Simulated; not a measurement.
# Ge4Ce4Ir2, PBE +U: a self-consistent calculation at fixed positions

Program: an electronic-structure code (development build), plane waves with its own PAW datasets. The cell is a known structure type with other elements put in, at an estimated volume. It was generated, and needn't be a real material.

## Input

Lengths are in Å, energies in eV and positions fractional. Keys for the starting density, mixing and convergence are left out.

```yaml
crystal:
  lattice:
    - [7.462366, 0.0, 0.0]
    - [0.0, 7.462366, 0.0]
    - [0.0, 0.0, 4.398283]
  atoms:
    - { symbol: Ge, position: [0.38016, 0.88016, 0.0] }
    - { symbol: Ge, position: [0.11984, 0.38016, 0.0] }
    - { symbol: Ge, position: [0.61984, 0.11984, 0.0] }
    - { symbol: Ge, position: [0.88016, 0.61984, 0.0] }
    - { symbol: Ce, position: [0.17852, 0.67852, 0.5], spin: 1.0 }
    - { symbol: Ce, position: [0.32148, 0.17852, 0.5], spin: -1.0 }
    - { symbol: Ce, position: [0.82148, 0.32148, 0.5], spin: 1.0 }
    - { symbol: Ce, position: [0.67852, 0.82148, 0.5], spin: 1.0 }
    - { symbol: Ir, position: [0.0, 0.0, 0.0], spin: 1.0 }
    - { symbol: Ir, position: [0.5, 0.5, 0.0], spin: -1.0 }
kpoints:
  mp_grid: { grid: [3, 3, 4], shift: [0.5, 0.5, 0.0] }
magnetization:
  spin_polarized: true
scf:
  occupations: { method: methfessel_paxton, width: 0.2241 }
hamiltonian:
  pseudopotentials: { kind: paw }
  xc: pbe
  hubbard:
    sites: [{ species: Ce, l: f, u_eff: 4.01 }]
    projectors: all-electron-ortho-atomic
basis:
  ecutwfc: 420
```

## Result

- Free energy: -67355.8090 eV per cell, -6735.5809 eV per atom (its zero depends on the PAW datasets)
- Energy extrapolated to zero smearing: -67355.7993 eV per cell
- Valence electrons: 138
- k-points at the start of the run: 15
- Spin: collinear
- Total spin moment of the cell: about 2.1 μB

Electrons near each atom are the smooth valence density's integral over a sphere (radii in Å: Ge 1.40, Ce 1.40, Ir 1.40). The spheres may overlap, only waves up to 11 Å⁻¹ are summed, and the values aren't ionic charges. The spin moments are the program's own, from other spheres that don't overlap.

| Atom | Electrons | Spin moment, μB |
|---|---|---|
| Ge 1 | 12.99 | 0.00 |
| Ge 2 | 12.99 | -0.01 |
| Ge 3 | 12.99 | 0.00 |
| Ge 4 | 12.99 | -0.01 |
| Ce 5 | 9.31 | 0.98 |
| Ce 6 | 9.31 | -0.98 |
| Ce 7 | 9.31 | 0.98 |
| Ce 8 | 9.31 | 0.98 |
| Ir 9 | 15.56 | 0.00 |
| Ir 10 | 15.56 | 0.00 |

Long-wave Fourier components of the smooth valence density, as its integral over the cell times exp(-iG·r), in electrons:

| h k l | d, Å | Re | Im |
|---|---|---|---|
| 1 1 0 | 5.277 | -3.91 | 0.00 |
| 1 -1 0 | 5.277 | -3.91 | 0.00 |
| 0 0 1 | 4.398 | 42.8 | 0.00 |
| 0 2 0 | 3.731 | 11.3 | 0.00 |
| 2 0 0 | 3.731 | 11.3 | 0.00 |
| 1 1 1 | 3.378 | 4.34 | 0.00 |
| 1 1 -1 | 3.378 | 4.34 | 0.00 |
| 1 -1 1 | 3.378 | 4.34 | 0.00 |
| 1 -1 -1 | 3.378 | 4.34 | 0.00 |
| 1 2 0 | 3.337 | 13.0 | 0.00 |
| 1 -2 0 | 3.337 | -13.0 | 0.00 |
| 2 1 0 | 3.337 | -13.0 | 0.00 |
| 2 -1 0 | 3.337 | 13.0 | 0.00 |
| 0 2 1 | 2.845 | 31.4 | 0.00 |

A later search on this cell and these settings reached a state 13 meV per atom lower, so the state above isn't the ground state. An open f shell has many self-consistent states, and a run often ends in a higher one.
